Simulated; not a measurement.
# Li2Nb2N6, LDA: a self-consistent calculation at fixed positions

Program: an electronic-structure code (development build), plane waves with its own PAW datasets. The cell is a known structure type with other elements put in, at an estimated volume. It was generated, and needn't be a real material.

## Input

Lengths are in Å, energies in eV and positions fractional. Keys for the starting density, mixing and convergence are left out.

```yaml
crystal:
  lattice:
    - [5.33068401, 0.0, 0.0]
    - [-2.6653425, 4.6165151, 0.0]
    - [-2.6653425, 1.53883837, 4.67173547]
  atoms:
    - { symbol: Li, position: [0.285, 0.715, 0.855] }
    - { symbol: Li, position: [0.785, 0.215, 0.355] }
    - { symbol: Nb, position: [0.009, 0.991, 0.027] }
    - { symbol: Nb, position: [0.509, 0.491, 0.527] }
    - { symbol: "N", position: [0.1397, 0.2466, 0.2499] }
    - { symbol: "N", position: [0.7534, 0.6432, 0.2499] }
    - { symbol: "N", position: [0.3568, 0.8603, 0.2499] }
    - { symbol: "N", position: [0.2534, 0.3603, 0.7499] }
    - { symbol: "N", position: [0.8568, 0.7466, 0.7499] }
    - { symbol: "N", position: [0.6397, 0.1432, 0.7499] }
kpoints:
  mp_grid: { grid: [4, 4, 4], shift: [0.0, 0.0, 0.0] }
magnetization:
  spin_polarized: false
scf:
  occupations: { method: fermi_dirac }
  lower_state_search: "off"
hamiltonian:
  pseudopotentials: { kind: paw }
  xc: lda
basis:
  ecutwfc: 420
```

## Result

- Free energy: -11528.8696 eV per cell, -1152.8870 eV per atom (its zero depends on the PAW datasets)
- Energy extrapolated to zero smearing: -11528.6950 eV per cell
- Valence electrons: 62
- k-points at the start of the run: 13
- Spin: not polarised

Electrons near each atom are the smooth valence density's integral over a sphere (radii in Å: Li 1.40, Nb 1.40, N 1.02). The spheres may overlap, only waves up to 11 Å⁻¹ are summed, and the values aren't ionic charges.

| Atom | Electrons |
|---|---|
| Li 1 | 2.96 |
| Li 2 | 2.96 |
| Nb 3 | 12.29 |
| Nb 4 | 12.29 |
| N 5 | 4.74 |
| N 6 | 4.74 |
| N 7 | 4.74 |
| N 8 | 4.74 |
| N 9 | 4.74 |
| N 10 | 4.74 |

Long-wave Fourier components of the smooth valence density, as its integral over the cell times exp(-iG·r), in electrons:

| h k l | d, Å | Re | Im |
|---|---|---|---|
| 1 0 -1 | 3.855 | 17.3 | 0.43 |
| 1 -1 0 | 3.855 | 17.3 | -0.43 |
| 0 1 1 | 3.855 | 17.3 | -0.43 |
| 1 0 1 | 2.791 | 10.8 | -5.84 |
| 0 1 -1 | 2.791 | 10.8 | 5.84 |
| 1 -1 -2 | 2.791 | 10.8 | 5.84 |
| 1 1 0 | 2.665 | 7.03 | 0.00 |
| 2 -1 -1 | 2.665 | 7.03 | 0.00 |
| 1 -2 -1 | 2.665 | 7.03 | 0.00 |
| 0 0 2 | 2.336 | -7.09 | -0.15 |
| 1 1 1 | 2.315 | -11.3 | -0.01 |
| 1 1 -1 | 2.315 | 11.3 | -0.01 |
| 2 -1 0 | 2.315 | 11.3 | 0.01 |
| 2 -1 -2 | 2.315 | -11.3 | 0.01 |

This state isn't known to be the ground state.
